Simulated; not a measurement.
# KCuCl3, B3LYP: a self-consistent calculation at fixed positions

Program: an electronic-structure code (development build), plane waves with its own PAW datasets. The cell is a known structure type with other elements put in, at an estimated volume. It was generated, and needn't be a real material.

## Input

Lengths are in Å, energies in eV and positions fractional. Keys for the starting density, mixing and convergence are left out.

```yaml
crystal:
  lattice:
    - [4.70768703, 0.0, 0.0]
    - [0.0, 4.70768703, 0.0]
    - [0.0, 0.0, 4.70768703]
  atoms:
    - { symbol: K, position: [0.0, 0.0, 0.0] }
    - { symbol: Cu, position: [0.5, 0.5, 0.5], spin: 0.7 }
    - { symbol: Cl, position: [0.5, 0.5, 0.0] }
    - { symbol: Cl, position: [0.0, 0.5, 0.5] }
    - { symbol: Cl, position: [0.5, 0.0, 0.5] }
  symmetry: { detect: false, time_reversal: true }
kpoints:
  mp_grid: { grid: [2, 2, 2], shift: [0, 0, 0] }
magnetization:
  spin_polarized: true
scf:
  occupations: { method: fermi_dirac }
hamiltonian:
  pseudopotentials: { kind: paw }
  xc: b3lyp
basis:
  ecutwfc: 420
```

## Result

The hybrid ran on the mesh above. Its free energy and density were then corrected to a 4×4×4 mesh, by adding the change that a BLYP run showed between the two meshes.

- Free energy: -11436.2019 eV per cell, -2287.2404 eV per atom (its zero depends on the PAW datasets)
- Valence electrons: 49
- k-points at the start of the run: 8
- Spin: collinear
- Total spin moment of the cell: about 0.3 μB

Electrons near each atom are the smooth valence density's integral over a sphere (radii in Å: K 1.40, Cu 1.40, Cl 1.28). The spheres may overlap, only waves up to 11 Å⁻¹ are summed, and the values aren't ionic charges. The spin moments are the program's own, from other spheres that don't overlap.

| Atom | Electrons | Spin moment, μB |
|---|---|---|
| K 1 | 7.80 | 0.00 |
| Cu 2 | 18.61 | 0.13 |
| Cl 3 | 6.30 | 0.06 |
| Cl 4 | 6.27 | -0.01 |
| Cl 5 | 6.30 | 0.06 |

Long-wave Fourier components of the smooth valence density, as its integral over the cell times exp(-iG·r), in electrons:

| h k l | d, Å | Re | Im |
|---|---|---|---|
| 0 0 1 | 4.708 | -15.2 | 0.00 |
| 0 1 0 | 4.708 | -15.2 | 0.00 |
| 1 0 0 | 4.708 | -15.3 | 0.00 |
| 0 1 1 | 3.329 | 16.5 | 0.00 |
| 0 1 -1 | 3.329 | 16.5 | 0.00 |
| 1 0 1 | 3.329 | 16.5 | 0.00 |
| 1 0 -1 | 3.329 | 16.5 | 0.00 |
| 1 1 0 | 3.329 | 16.5 | 0.00 |
| 1 -1 0 | 3.329 | 16.5 | 0.00 |
| 1 1 1 | 2.718 | -0.21 | 0.00 |
| 1 1 -1 | 2.718 | -0.21 | 0.00 |
| 1 -1 1 | 2.718 | -0.21 | 0.00 |
| 1 -1 -1 | 2.718 | -0.21 | 0.00 |
| 0 0 2 | 2.354 | 23.4 | 0.00 |

This state isn't known to be the ground state.
